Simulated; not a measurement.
# Tl4S4, r2SCAN: a self-consistent calculation at fixed positions

Program: an electronic-structure code (development build), plane waves with its own PAW datasets. The cell is a known structure type with other elements put in, at an estimated volume, with no exact symmetry. It was generated, and needn't be a real material.

## Input

Lengths are in Å, energies in eV and positions fractional. Keys for the starting density, mixing and convergence are left out.

```yaml
crystal:
  lattice:
    - [-3.84399922, 3.77891119, 3.35307698]
    - [3.80900745, -3.77627709, 3.30999555]
    - [3.86810201, 3.80037988, -3.35006111]
  atoms:
    - { symbol: Tl, position: [0.765769, 0.264958, 0.50465] }
    - { symbol: Tl, position: [0.257883, 0.738625, 0.507718] }
    - { symbol: Tl, position: [0.239915, 0.243825, 0.007498] }
    - { symbol: Tl, position: [0.748314, 0.750949, 0.995798] }
    - { symbol: S, position: [0.687469, 0.204801, 0.865137] }
    - { symbol: S, position: [0.214796, 0.350492, 0.516252] }
    - { symbol: S, position: [0.33116, 0.818962, 0.145899] }
    - { symbol: S, position: [0.805735, 0.669096, 0.478108] }
kpoints:
  mp_grid: { grid: [4, 4, 4], shift: [0.5, 0.0, 0.5] }
magnetization:
  spin_polarized: false
scf:
  occupations: { method: fermi_dirac }
  lower_state_search: "off"
hamiltonian:
  pseudopotentials: { kind: paw }
  xc: r2scan
basis:
  ecutwfc: 500
```

## Result

- Free energy: -49459.7040 eV per cell, -6182.4630 eV per atom (its zero depends on the PAW datasets)
- Energy extrapolated to zero smearing: -49459.7022 eV per cell
- Valence electrons: 76
- k-points at the start of the run: 32
- Spin: not polarised

Electrons near each atom are the smooth valence density's integral over a sphere (radii in Å: Tl 1.40, S 1.32). The spheres may overlap, only waves up to 11 Å⁻¹ are summed, and the values aren't ionic charges.

| Atom | Electrons |
|---|---|
| Tl 1 | 11.32 |
| Tl 2 | 11.37 |
| Tl 3 | 11.19 |
| Tl 4 | 11.20 |
| S 5 | 5.24 |
| S 6 | 5.33 |
| S 7 | 5.24 |
| S 8 | 5.26 |

Long-wave Fourier components of the smooth valence density, as its integral over the cell times exp(-iG·r), in electrons:

| h k l | d, Å | Re | Im |
|---|---|---|---|
| 0 0 1 | 5.411 | -3.21 | 0.21 |
| 1 -1 0 | 5.377 | -3.01 | 1.53 |
| 1 0 -1 | 5.058 | 0.83 | 0.27 |
| 1 0 0 | 5.006 | -0.36 | 0.06 |
| 0 1 0 | 5.006 | -2.87 | 0.10 |
| 0 1 -1 | 5.002 | 2.43 | -0.06 |
| 1 -1 -1 | 3.838 | 25.0 | -0.05 |
| 1 -1 1 | 3.790 | 24.5 | -1.52 |
| 1 1 -1 | 3.331 | -18.0 | -1.76 |
| 1 0 -2 | 3.063 | 10.1 | -0.14 |
| 2 -1 -1 | 3.051 | -6.37 | 0.56 |
| 0 1 1 | 3.041 | 9.40 | -0.76 |
| 0 1 -2 | 3.038 | -7.17 | 0.15 |
| 1 0 1 | 3.028 | -6.44 | 0.55 |

This state isn't known to be the ground state.
